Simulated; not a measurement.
# Al5Ni4La2, PBE: a self-consistent calculation at fixed positions

Program: an electronic-structure code (development build), plane waves with its own PAW datasets. The cell is a crystal's, with a point defect. It was generated, and needn't be a real material.

## Input

Lengths are in Å, energies in eV and positions fractional. Keys for the starting density, mixing and convergence are left out.

```yaml
crystal:
  lattice:
    - [5.135438, 3.882072, 0.282608]
    - [5.166728, -3.922703, 0.175788]
    - [-0.231492, -0.070051, -5.133458]
  atoms:
    - { symbol: Al, position: [0.478154, 0.916162, 0.733218] }
    - { symbol: Al, position: [0.524934, 0.086231, 0.254287] }
    - { symbol: Al, position: [0.913656, 0.480304, 0.242644] }
    - { symbol: Al, position: [0.081545, 0.534905, 0.753519] }
    - { symbol: Ni, position: [0.191152, 0.213492, 0.004111] }
    - { symbol: Ni, position: [0.80462, 0.80401, 0.496636] }
    - { symbol: Ni, position: [0.796807, 0.788536, 0.999843] }
    - { symbol: Ni, position: [0.205199, 0.202934, 0.512144] }
    - { symbol: Al, position: [0.94208, 0.049144, 0.251347] }
    - { symbol: La, position: [0.648604, 0.361661, 0.764613] }
    - { symbol: La, position: [0.348198, 0.646539, 0.251023] }
kpoints:
  mp_grid: { grid: [3, 3, 4], shift: [0.0, 0.5, 0.5] }
magnetization:
  spin_polarized: false
scf:
  occupations: { method: fermi_dirac }
  lower_state_search: "off"
hamiltonian:
  pseudopotentials: { kind: paw }
  xc: pbe
basis:
  ecutwfc: 420
```

## Result

- Free energy: -38551.1585 eV per cell, -3504.6508 eV per atom (its zero depends on the PAW datasets)
- Energy extrapolated to zero smearing: -38551.0359 eV per cell
- Valence electrons: 109
- k-points at the start of the run: 18
- Spin: not polarised

Electrons near each atom are the smooth valence density's integral over a sphere (radii in Å: Al 1.40, Ni 1.38, La 1.40). The spheres may overlap, only waves up to 11 Å⁻¹ are summed, and the values aren't ionic charges.

| Atom | Electrons |
|---|---|
| Al 1 | 2.24 |
| Al 2 | 2.30 |
| Al 3 | 2.38 |
| Al 4 | 2.28 |
| Ni 5 | 17.71 |
| Ni 6 | 17.78 |
| Ni 7 | 17.86 |
| Ni 8 | 17.76 |
| Al 9 | 2.24 |
| La 10 | 8.24 |
| La 11 | 8.24 |

Long-wave Fourier components of the smooth valence density, as its integral over the cell times exp(-iG·r), in electrons:

| h k l | d, Å | Re | Im |
|---|---|---|---|
| 0 1 0 | 6.242 | 9.31 | -0.46 |
| 1 0 0 | 6.184 | 12.9 | 0.82 |
| 1 1 0 | 5.135 | -42.4 | 0.52 |
| 0 0 1 | 5.117 | 0.56 | -1.23 |
| 1 0 -1 | 4.098 | 7.19 | 2.30 |
| 0 1 -1 | 4.021 | -11.3 | 0.80 |
| 1 -1 0 | 3.901 | 54.1 | 1.50 |
| 0 1 1 | 3.896 | 5.09 | -1.44 |
| 1 0 1 | 3.803 | -5.69 | 0.19 |
| 1 1 -1 | 3.799 | -1.77 | -0.67 |
| 1 1 1 | 3.472 | 0.48 | -3.17 |
| 1 2 0 | 3.146 | -47.2 | 1.26 |
| 1 -1 -1 | 3.145 | -7.90 | 0.78 |
| 2 1 0 | 3.124 | -47.6 | 0.58 |

This state isn't known to be the ground state.
